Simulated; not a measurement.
# Se6Mo6AgS, r2SCAN +U: a self-consistent calculation at fixed positions

Program: an electronic-structure code (development build), plane waves with its own PAW datasets. The cell is a crystal's, with a point defect. It was generated, and needn't be a real material.

## Input

Lengths are in Å, energies in eV and positions fractional. Keys for the starting density, mixing and convergence are left out.

```yaml
crystal:
  lattice:
    - [0.053552, 4.395594, -0.001898]
    - [8.093171, -2.095891, 0.098674]
    - [3.996805, 0.054599, -7.584467]
  atoms:
    - { symbol: Se, position: [0.880229, 0.782705, 0.628946] }
    - { symbol: Se, position: [0.117457, 0.229395, 0.375292] }
    - { symbol: Mo, position: [0.713769, 0.441529, 0.697715] }
    - { symbol: Mo, position: [0.285327, 0.562922, 0.306438] }
    - { symbol: Ag, position: [0.963339, 0.997351, 0.985341] }
    - { symbol: Mo, position: [0.84029, 0.701482, 0.371777] }
    - { symbol: Mo, position: [0.147355, 0.304553, 0.635744] }
    - { symbol: Se, position: [0.800426, 0.634096, 0.102015] }
    - { symbol: Se, position: [0.166853, 0.360083, 0.904239] }
    - { symbol: Se, position: [0.520119, 0.048357, 0.752367] }
    - { symbol: Se, position: [0.466827, 0.916181, 0.249234] }
    - { symbol: Mo, position: [0.672377, 0.354216, 0.428434] }
    - { symbol: Mo, position: [0.331699, 0.628082, 0.563534] }
    - { symbol: S, position: [0.374876, 0.580044, 0.989919] }
kpoints:
  mp_grid: { grid: [4, 3, 3], shift: [0.0, 0.5, 0.5] }
magnetization:
  spin_polarized: false
scf:
  occupations: { method: gaussian, width: 0.1005 }
  lower_state_search: "off"
hamiltonian:
  pseudopotentials: { kind: paw }
  xc: r2scan
  hubbard:
    projectors: all-electron-ortho-atomic
    sites: [{ species: Mo, l: d, u_eff: 1.94 }]
total_charge: -1
basis:
  ecutwfc: 500
```

## Result

- Free energy: -71158.2651 eV per cell, -5082.7332 eV per atom (its zero depends on the PAW datasets)
- Energy extrapolated to zero smearing: -71158.2607 eV per cell
- Valence electrons: 206
- k-points at the start of the run: 19
- Spin: not polarised

Electrons near each atom are the smooth valence density's integral over a sphere (radii in Å: Se 1.40, Mo 1.40, Ag 1.40, S 1.32). The spheres may overlap, only waves up to 11 Å⁻¹ are summed, and the values aren't ionic charges.

| Atom | Electrons |
|---|---|
| Se 1 | 15.25 |
| Se 2 | 15.38 |
| Mo 3 | 13.10 |
| Mo 4 | 13.24 |
| Ag 5 | 18.08 |
| Mo 6 | 13.18 |
| Mo 7 | 13.21 |
| Se 8 | 15.48 |
| Se 9 | 15.38 |
| Se 10 | 15.04 |
| Se 11 | 15.22 |
| Mo 12 | 13.00 |
| Mo 13 | 13.28 |
| S 14 | 5.59 |

Eigenvalues of the Hubbard occupation matrices (for one spin):

- Mo 3 4d: 0.36 0.44 0.55 0.62 0.69
- Mo 4 4d: 0.40 0.44 0.53 0.64 0.66
- Mo 6 4d: 0.40 0.44 0.56 0.60 0.67
- Mo 7 4d: 0.41 0.42 0.57 0.63 0.64
- Mo 12 4d: 0.36 0.46 0.55 0.62 0.64
- Mo 13 4d: 0.35 0.43 0.58 0.62 0.64

Long-wave Fourier components of the smooth valence density, as its integral over the cell times exp(-iG·r), in electrons:

| h k l | d, Å | Re | Im |
|---|---|---|---|
| 0 0 1 | 7.632 | -22.1 | 1.72 |
| 0 1 0 | 7.228 | -21.8 | 4.86 |
| 0 1 1 | 7.107 | 44.1 | 5.82 |
| 0 1 -1 | 4.351 | 0.07 | -1.07 |
| 0 1 2 | 4.272 | 20.2 | 1.39 |
| 1 0 0 | 4.230 | 13.3 | 1.33 |
| 1 -1 0 | 4.180 | 24.2 | 11.8 |
| 0 2 1 | 4.059 | 23.2 | 3.65 |
| 1 0 1 | 3.931 | 6.91 | 4.09 |
| 1 -1 -1 | 3.886 | 6.45 | 4.97 |
| 0 0 2 | 3.816 | -3.06 | 4.14 |
| 0 2 0 | 3.614 | 1.80 | 2.75 |
| 0 2 2 | 3.554 | -19.5 | -7.05 |
| 1 0 -1 | 3.505 | 11.2 | -1.62 |

This state isn't known to be the ground state.
